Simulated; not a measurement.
# Se4N4C4Ca2, a composed functional: a self-consistent calculation at fixed positions

Program: an electronic-structure code (development build), plane waves with its own PAW datasets. The cell is a known structure type with other elements put in, at an estimated volume. It was generated, and needn't be a real material.

## Input

Lengths are in Å, energies in eV and positions fractional. Keys for the starting density, mixing and convergence are left out.

```yaml
crystal:
  lattice:
    - [4.898643, 3.272214, 0.0]
    - [4.898643, -3.272214, 0.0]
    - [0.114762, 0.0, -8.018442]
  atoms:
    - { symbol: Se, position: [0.7378, 0.8571, 0.32446] }
    - { symbol: Se, position: [0.1429, 0.2622, 0.17554] }
    - { symbol: Se, position: [0.2622, 0.1429, 0.67554] }
    - { symbol: Se, position: [0.8571, 0.7378, 0.82446] }
    - { symbol: "N", position: [0.7714, 0.3418, 0.5504] }
    - { symbol: "N", position: [0.6582, 0.2286, 0.9496] }
    - { symbol: "N", position: [0.2286, 0.6582, 0.4496] }
    - { symbol: "N", position: [0.3418, 0.7714, 0.0504] }
    - { symbol: C, position: [0.9764, 0.256, 0.6015] }
    - { symbol: C, position: [0.744, 0.0236, 0.8985] }
    - { symbol: C, position: [0.0236, 0.744, 0.3985] }
    - { symbol: C, position: [0.256, 0.9764, 0.1015] }
    - { symbol: Ca, position: [0.59235, 0.40765, 0.25] }
    - { symbol: Ca, position: [0.40765, 0.59235, 0.75] }
kpoints:
  mp_grid: { grid: [4, 4, 3], shift: [0.5, 0.5, 0.0] }
magnetization:
  spin_polarized: false
scf:
  occupations: { method: fermi_dirac }
  lower_state_search: "off"
hamiltonian:
  pseudopotentials: { kind: paw }
  xc: { exchange: rpw86, correlation: lyp }
basis:
  ecutwfc: 420
```

## Result

- Free energy: -28263.0975 eV per cell, -2018.7927 eV per atom (its zero depends on the PAW datasets)
- Energy extrapolated to zero smearing: -28263.0975 eV per cell
- Valence electrons: 120
- k-points at the start of the run: 16
- Spin: not polarised

Electrons near each atom are the smooth valence density's integral over a sphere (radii in Å: Se 1.40, N 1.02, C 1.06, Ca 1.40). The spheres may overlap, only waves up to 11 Å⁻¹ are summed, and the values aren't ionic charges.

| Atom | Electrons |
|---|---|
| Se 1 | 15.53 |
| Se 2 | 15.53 |
| Se 3 | 15.53 |
| Se 4 | 15.53 |
| N 5 | 5.30 |
| N 6 | 5.30 |
| N 7 | 5.30 |
| N 8 | 5.30 |
| C 9 | 4.86 |
| C 10 | 4.86 |
| C 11 | 4.86 |
| C 12 | 4.86 |
| Ca 13 | 8.37 |
| Ca 14 | 8.37 |

Long-wave Fourier components of the smooth valence density, as its integral over the cell times exp(-iG·r), in electrons:

| h k l | d, Å | Re | Im |
|---|---|---|---|
| 0 1 0 | 5.442 | 4.64 | 0.00 |
| 1 0 0 | 5.442 | 4.64 | 0.00 |
| 1 1 0 | 4.898 | -15.2 | 0.00 |
| 0 1 1 | 4.519 | -2.07 | 0.00 |
| 1 0 1 | 4.519 | 2.07 | 0.00 |
| 0 1 -1 | 4.486 | 6.14 | 0.00 |
| 1 0 -1 | 4.486 | -6.14 | 0.00 |
| 0 0 2 | 4.009 | -27.0 | 0.00 |
| 1 -1 0 | 3.272 | 23.7 | 0.00 |
| 0 1 2 | 3.240 | -34.6 | 0.00 |
| 1 0 2 | 3.240 | -34.6 | 0.00 |
| 0 1 -2 | 3.216 | 37.1 | 0.00 |
| 1 0 -2 | 3.216 | 37.1 | 0.00 |
| 1 1 2 | 3.124 | -15.1 | 0.00 |

This state isn't known to be the ground state.
